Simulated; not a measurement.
# O6K4C2, r2SCAN: a self-consistent calculation at fixed positions

Program: an electronic-structure code (development build), plane waves with its own PAW datasets. The cell is strained, with displaced atoms. It was generated, and needn't be a real material.

## Input

Lengths are in Å, energies in eV and positions fractional. Keys for the starting density, mixing and convergence are left out.

```yaml
crystal:
  lattice:
    - [5.683886, -0.072023, -0.026721]
    - [2.904891, -5.050036, 0.016131]
    - [0.865073, 0.030889, -6.964828]
  atoms:
    - { symbol: O, position: [0.216093, 0.583335, 0.239536] }
    - { symbol: O, position: [0.804442, 0.410147, 0.739074] }
    - { symbol: K, position: [0.337215, 0.346828, 0.741138] }
    - { symbol: K, position: [0.674043, 0.636019, 0.256297] }
    - { symbol: O, position: [0.570052, 0.214394, 0.299065] }
    - { symbol: O, position: [0.227432, 0.207473, 0.203015] }
    - { symbol: O, position: [0.430025, 0.778352, 0.709138] }
    - { symbol: O, position: [0.800575, 0.770978, 0.798665] }
    - { symbol: K, position: [0.012591, 0.019365, 0.500951] }
    - { symbol: K, position: [0.002514, 0.008843, 0.993822] }
    - { symbol: C, position: [0.340562, 0.342478, 0.258988] }
    - { symbol: C, position: [0.66915, 0.661382, 0.74133] }
kpoints:
  mp_grid: { grid: [4, 4, 3], shift: [0.0, 0.0, 0.0] }
magnetization:
  spin_polarized: false
scf:
  occupations: { method: fermi_dirac, width: 0.1286 }
  lower_state_search: "off"
hamiltonian:
  pseudopotentials: { kind: paw }
  xc: r2scan
basis:
  ecutwfc: 500
```

## Result

- Free energy: -10090.9654 eV per cell, -840.9138 eV per atom (its zero depends on the PAW datasets)
- Energy extrapolated to zero smearing: -10090.9654 eV per cell
- Valence electrons: 80
- k-points at the start of the run: 26
- Spin: not polarised

Electrons near each atom are the smooth valence density's integral over a sphere (radii in Å: O 0.95, K 1.40, C 1.06). The spheres may overlap, only waves up to 11 Å⁻¹ are summed, and the values aren't ionic charges.

| Atom | Electrons |
|---|---|
| O 1 | 6.09 |
| O 2 | 6.04 |
| K 3 | 7.83 |
| K 4 | 7.83 |
| O 5 | 6.14 |
| O 6 | 5.91 |
| O 7 | 6.09 |
| O 8 | 5.94 |
| K 9 | 7.87 |
| K 10 | 7.85 |
| C 11 | 6.52 |
| C 12 | 6.30 |

Long-wave Fourier components of the smooth valence density, as its integral over the cell times exp(-iG·r), in electrons:

| h k l | d, Å | Re | Im |
|---|---|---|---|
| 0 0 1 | 6.960 | -0.90 | 0.39 |
| 0 1 0 | 5.013 | -2.83 | -1.69 |
| 1 1 0 | 4.969 | 1.19 | -1.75 |
| 1 0 0 | 4.858 | -0.33 | -0.76 |
| 1 1 1 | 4.266 | 5.63 | 1.01 |
| 1 0 1 | 4.221 | -5.26 | 1.15 |
| 0 1 -1 | 4.091 | 9.33 | 1.15 |
| 0 1 1 | 4.045 | -8.13 | 1.32 |
| 1 1 -1 | 3.854 | -11.8 | 1.39 |
| 1 0 -1 | 3.783 | 12.7 | -1.79 |
| 0 0 2 | 3.480 | -31.1 | -0.62 |
| 1 1 2 | 3.006 | 11.8 | -1.08 |
| 1 0 2 | 2.999 | 12.2 | -0.08 |
| 1 2 0 | 2.908 | 19.6 | -1.39 |

This state isn't known to be the ground state.
